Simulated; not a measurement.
# La2Ni2O3Se2, r2SCAN +U: a self-consistent calculation at fixed positions

Program: an electronic-structure code (development build), plane waves with its own PAW datasets. The cell is a known structure type with other elements put in, at an estimated volume. It was generated, and needn't be a real material.

## Input

Lengths are in Å, energies in eV and positions fractional. Keys for the starting density, mixing and convergence are left out.

```yaml
crystal:
  lattice:
    - [0.0, 4.12224, 0.0]
    - [4.12224, 0.0, 0.0]
    - [2.06112, 2.06112, -9.330859]
  atoms:
    - { symbol: La, position: [0.68344, 0.68344, 0.63312] }
    - { symbol: La, position: [0.31656, 0.31656, 0.36688] }
    - { symbol: Ni, position: [0.0, 0.5, 0.0], spin: 2.0 }
    - { symbol: Ni, position: [0.5, 0.0, 0.0], spin: -2.0 }
    - { symbol: O, position: [0.25, 0.75, 0.5] }
    - { symbol: O, position: [0.75, 0.25, 0.5] }
    - { symbol: O, position: [0.5, 0.5, 0.0] }
    - { symbol: Se, position: [0.09516, 0.09516, 0.80968] }
    - { symbol: Se, position: [0.90484, 0.90484, 0.19032] }
kpoints:
  mp_grid: { grid: [5, 5, 2], shift: [0.5, 0.5, 0.5] }
magnetization:
  spin_polarized: true
scf:
  occupations: { method: cold, width: 0.0168 }
hamiltonian:
  pseudopotentials: { kind: paw }
  xc: r2scan
  hubbard:
    projectors: all-electron-ortho-atomic
    sites: [{ species: Ni, l: d, u_eff: 5.6 }]
    double_counting: amf
basis:
  ecutwfc: 500
```

## Result

- Free energy: -36898.2221 eV per cell, -4099.8025 eV per atom (its zero depends on the PAW datasets)
- Energy extrapolated to zero smearing: -36898.2221 eV per cell
- Valence electrons: 108
- k-points at the start of the run: 25
- Spin: collinear
- Total spin moment of the cell: about 0.0 μB

Electrons near each atom are the smooth valence density's integral over a sphere (radii in Å: La 1.40, Ni 1.38, O 0.95, Se 1.40). The spheres may overlap, only waves up to 11 Å⁻¹ are summed, and the values aren't ionic charges. The spin moments are the program's own, from other spheres that don't overlap.

| Atom | Electrons | Spin moment, μB |
|---|---|---|
| La 1 | 8.15 | 0.00 |
| La 2 | 8.15 | 0.00 |
| Ni 3 | 17.14 | 1.73 |
| Ni 4 | 17.15 | -1.73 |
| O 5 | 5.72 | 0.00 |
| O 6 | 5.72 | 0.00 |
| O 7 | 5.70 | 0.00 |
| Se 8 | 15.22 | 0.00 |
| Se 9 | 15.22 | 0.00 |

Long-wave Fourier components of the smooth valence density, as its integral over the cell times exp(-iG·r), in electrons:

| h k l | d, Å | Re | Im |
|---|---|---|---|
| 0 0 1 | 9.331 | 27.0 | 0.00 |
| 0 0 2 | 4.665 | 26.5 | 0.00 |
| 0 1 0 | 4.025 | 11.1 | 0.00 |
| 0 1 1 | 4.025 | 11.1 | 0.00 |
| 1 0 0 | 4.025 | 11.1 | 0.00 |
| 1 0 1 | 4.025 | 11.1 | 0.00 |
| 0 1 2 | 3.436 | -0.82 | 0.00 |
| 0 1 -1 | 3.436 | -0.82 | 0.00 |
| 1 0 2 | 3.436 | -0.82 | 0.00 |
| 1 0 -1 | 3.436 | -0.82 | 0.00 |
| 0 0 3 | 3.110 | 9.07 | 0.00 |
| 1 1 1 | 2.915 | -1.84 | 0.00 |
| 1 -1 0 | 2.915 | -1.84 | 0.00 |
| 1 1 0 | 2.782 | -9.85 | 0.00 |

This state isn't known to be the ground state.
